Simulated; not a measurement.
# U2P2, PBE +U: a self-consistent calculation at fixed positions

Program: an electronic-structure code (development build), plane waves with its own PAW datasets. The cell matches entry 9008759 of the Crystallography Open Database, at 1.050 times its volume per atom.

## Input

Lengths are in Å, energies in eV and positions fractional. Keys for the starting density, mixing and convergence are left out.

```yaml
crystal:
  lattice:
    - [0.0, 2.8398947, 2.8398947]
    - [2.8398947, 0.0, 2.8398947]
    - [5.67978941, 5.67978941, 0.0]
  atoms:
    - { symbol: U, position: [0.0, 0.0, 0.0], spin: 2.0 }
    - { symbol: U, position: [0.0, 0.0, 0.5], spin: 2.0 }
    - { symbol: P, position: [0.5, 0.5, 0.25] }
    - { symbol: P, position: [0.5, 0.5, 0.75] }
kpoints:
  mp_grid: { grid: [6, 6, 3], shift: [0.0, 0.0, 0.0] }
magnetization:
  spin_polarized: true
scf:
  occupations: { method: fermi_dirac }
hamiltonian:
  pseudopotentials: { kind: paw }
  xc: pbe
  hubbard:
    projectors: all-electron-ortho-atomic
    sites: [{ species: U, l: f, u_eff: 6.72 }]
basis:
  ecutwfc: 420
```

## Result

- Free energy: -29692.1563 eV per cell, -7423.0391 eV per atom (its zero depends on the PAW datasets)
- Energy extrapolated to zero smearing: -29692.1492 eV per cell
- Valence electrons: 38
- k-points at the start of the run: 56 (the crystal's symmetry wasn't imposed)
- Spin: collinear
- Total spin moment of the cell: about 5.8 μB

Electrons near each atom are the smooth valence density's integral over a sphere (radii in Å: U 1.40, P 1.39). The spheres may overlap, only waves up to 11 Å⁻¹ are summed, and the values aren't ionic charges. The spin moments are the program's own, from other spheres that don't overlap.

| Atom | Electrons | Spin moment, μB |
|---|---|---|
| U 1 | 11.00 | 2.60 |
| U 2 | 11.00 | 2.60 |
| P 3 | 4.79 | -0.10 |
| P 4 | 4.79 | -0.10 |

Long-wave Fourier components of the smooth valence density, as the integral over the cell of the density times exp(-iG·r), in electrons:

| h k l | d, Å | Re | Im |
|---|---|---|---|
| 0 0 2 | 3.279 | 8.32 | 0.00 |
| 1 1 2 | 3.279 | 8.32 | 0.00 |
| 1 0 0 | 3.279 | 8.32 | 0.00 |
| 0 1 0 | 3.279 | 8.32 | 0.00 |
| 0 1 2 | 2.840 | 13.4 | 0.00 |
| 1 0 2 | 2.840 | 13.4 | 0.00 |
| 1 1 0 | 2.840 | 13.4 | 0.00 |
| 1 1 4 | 2.008 | 4.97 | 0.00 |
| 0 1 -2 | 2.008 | 4.97 | 0.00 |
| 1 0 -2 | 2.008 | 4.97 | 0.00 |
| 1 2 2 | 2.008 | 4.97 | 0.00 |
| 2 1 2 | 2.008 | 4.97 | 0.00 |
| 1 -1 0 | 2.008 | 4.97 | 0.00 |
| 0 1 4 | 1.712 | 2.39 | 0.00 |

This state isn't known to be the ground state. An open f shell has many self-consistent states, and a run often ends in a higher one.
